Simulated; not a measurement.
# Bi4Rh6S4, r2SCAN: a self-consistent calculation at fixed positions

Program: an electronic-structure code (development build), plane waves with its own PAW datasets. The cell is a known structure type with other elements put in, at an estimated volume. It was generated, and needn't be a real material.

## Input

Lengths are in Å, energies in eV and positions fractional. Keys for the starting density, mixing and convergence are left out.

```yaml
crystal:
  lattice:
    - [-4.17935851, 4.17935851, 4.17935851]
    - [4.17935851, -4.17935851, 4.17935851]
    - [4.17935851, 4.17935851, -4.17935851]
  atoms:
    - { symbol: Bi, position: [0.5, 0.0, 0.4864] }
    - { symbol: Bi, position: [0.0136, 0.0136, 0.0136] }
    - { symbol: Bi, position: [0.0, 0.4864, 0.5] }
    - { symbol: Bi, position: [0.4864, 0.5, 0.0] }
    - { symbol: Rh, position: [0.25, 0.5367, 0.2867] }
    - { symbol: Rh, position: [0.75, 0.9633, 0.2133] }
    - { symbol: Rh, position: [0.2867, 0.25, 0.5367] }
    - { symbol: Rh, position: [0.2133, 0.75, 0.9633] }
    - { symbol: Rh, position: [0.5367, 0.2867, 0.25] }
    - { symbol: Rh, position: [0.9633, 0.2133, 0.75] }
    - { symbol: S, position: [0.9484, 0.5, 0.0] }
    - { symbol: S, position: [0.0, 0.9484, 0.5] }
    - { symbol: S, position: [0.5516, 0.5516, 0.5516] }
    - { symbol: S, position: [0.5, 0.0, 0.9484] }
kpoints:
  mp_grid: { grid: [3, 3, 3], shift: [0.5, 0.5, 0.5] }
magnetization:
  spin_polarized: false
scf:
  occupations: { method: fermi_dirac }
  lower_state_search: "off"
hamiltonian:
  pseudopotentials: { kind: paw }
  xc: r2scan
basis:
  ecutwfc: 500
```

## Result

- Free energy: -91763.9910 eV per cell, -6554.5708 eV per atom (its zero depends on the PAW datasets)
- Energy extrapolated to zero smearing: -91763.8282 eV per cell
- Valence electrons: 186
- k-points at the start of the run: 4
- Spin: not polarised

Electrons near each atom are the smooth valence density's integral over a sphere (radii in Å: Bi 1.40, Rh 1.40, S 1.32). The spheres may overlap, only waves up to 11 Å⁻¹ are summed, and the values aren't ionic charges.

| Atom | Electrons |
|---|---|
| Bi 1 | 12.77 |
| Bi 2 | 12.77 |
| Bi 3 | 12.77 |
| Bi 4 | 12.77 |
| Rh 5 | 16.37 |
| Rh 6 | 16.37 |
| Rh 7 | 16.37 |
| Rh 8 | 16.37 |
| Rh 9 | 16.37 |
| Rh 10 | 16.37 |
| S 11 | 5.50 |
| S 12 | 5.50 |
| S 13 | 5.50 |
| S 14 | 5.50 |

Long-wave Fourier components of the smooth valence density, as its integral over the cell times exp(-iG·r), in electrons:

| h k l | d, Å | Re | Im |
|---|---|---|---|
| 0 0 1 | 5.910 | 0.00 | -21.2 |
| 0 1 0 | 5.910 | 0.00 | -21.2 |
| 0 1 -1 | 5.910 | 0.00 | 21.2 |
| 1 0 0 | 5.910 | 0.00 | -21.2 |
| 1 0 -1 | 5.910 | 0.00 | -21.2 |
| 1 -1 0 | 5.910 | 0.00 | 21.2 |
| 1 1 -1 | 4.179 | 2.91 | 0.00 |
| 1 -1 1 | 4.179 | 2.91 | 0.00 |
| 1 -1 -1 | 4.179 | 2.91 | 0.00 |
| 0 1 1 | 3.412 | 9.83 | 25.0 |
| 0 1 -2 | 3.412 | 9.83 | 25.0 |
| 0 2 -1 | 3.412 | -9.83 | 25.0 |
| 1 0 1 | 3.412 | 9.83 | 25.0 |
| 1 0 -2 | 3.412 | -9.83 | -25.0 |

This state isn't known to be the ground state.
